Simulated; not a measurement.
# Sn4S4, r2SCANh: a self-consistent calculation at fixed positions

Program: an electronic-structure code (development build), plane waves with its own PAW datasets. The cell is a known structure type with other elements put in, at an estimated volume. It was generated, and needn't be a real material.

## Input

Lengths are in Å, energies in eV and positions fractional. Keys for the starting density, mixing and convergence are left out.

```yaml
crystal:
  lattice:
    - [5.299221, 0.0, 0.0]
    - [0.0, 4.450873, 0.0]
    - [2.474624, 0.0, 9.578617]
  atoms:
    - { symbol: Sn, position: [0.7487, 0.0475, 0.0778] }
    - { symbol: Sn, position: [0.7513, 0.5475, 0.4222] }
    - { symbol: Sn, position: [0.2513, 0.9525, 0.9222] }
    - { symbol: Sn, position: [0.2487, 0.4525, 0.5778] }
    - { symbol: S, position: [0.09608, 0.121, 0.10635] }
    - { symbol: S, position: [0.40392, 0.621, 0.39365] }
    - { symbol: S, position: [0.90392, 0.879, 0.89365] }
    - { symbol: S, position: [0.59608, 0.379, 0.60635] }
kpoints:
  mp_grid: { grid: [3, 3, 1], shift: [0, 0, 0] }
magnetization:
  spin_polarized: false
scf:
  occupations: { method: fermi_dirac }
hamiltonian:
  pseudopotentials: { kind: paw }
  xc: r2scanh
basis:
  ecutwfc: 500
```

## Result

The hybrid ran on the mesh above. Its free energy and density were then corrected to a 4×4×2 mesh, by adding the change that an r2SCAN run showed between the two meshes.

- Free energy: -27754.1739 eV per cell, -3469.2717 eV per atom (its zero depends on the PAW datasets)
- Valence electrons: 80
- k-points at the start of the run: 4
- Spin: not polarised

Electrons near each atom are the smooth valence density's integral over a sphere (radii in Å: Sn 1.40, S 1.32). The spheres may overlap, only waves up to 11 Å⁻¹ are summed, and the values aren't ionic charges.

| Atom | Electrons |
|---|---|
| Sn 1 | 13.35 |
| Sn 2 | 13.35 |
| Sn 3 | 13.35 |
| Sn 4 | 13.35 |
| S 5 | 6.39 |
| S 6 | 6.39 |
| S 7 | 6.39 |
| S 8 | 6.39 |

Long-wave Fourier components of the smooth valence density, as the integral over the cell of the density times exp(-iG·r), in electrons:

| h k l | d, Å | Re | Im |
|---|---|---|---|
| 1 0 1 | 5.083 | 25.6 | 0.00 |
| 0 0 2 | 4.789 | 28.1 | 0.00 |
| 1 0 -1 | 4.115 | -3.55 | 0.00 |
| 0 1 1 | 4.036 | 42.8 | 0.00 |
| 0 1 -1 | 4.036 | 42.8 | 0.00 |
| 1 1 0 | 3.362 | 7.27 | 0.00 |
| 1 -1 0 | 3.362 | 7.27 | 0.00 |
| 1 1 1 | 3.349 | 1.06 | 0.00 |
| 1 -1 1 | 3.349 | -1.06 | 0.00 |
| 0 1 2 | 3.260 | -17.0 | 0.00 |
| 0 1 -2 | 3.260 | 17.0 | 0.00 |
| 1 0 3 | 3.078 | 23.9 | 0.00 |
| 1 1 -1 | 3.021 | 8.79 | 0.00 |
| 1 -1 -1 | 3.021 | -8.79 | 0.00 |

This state isn't known to be the ground state.
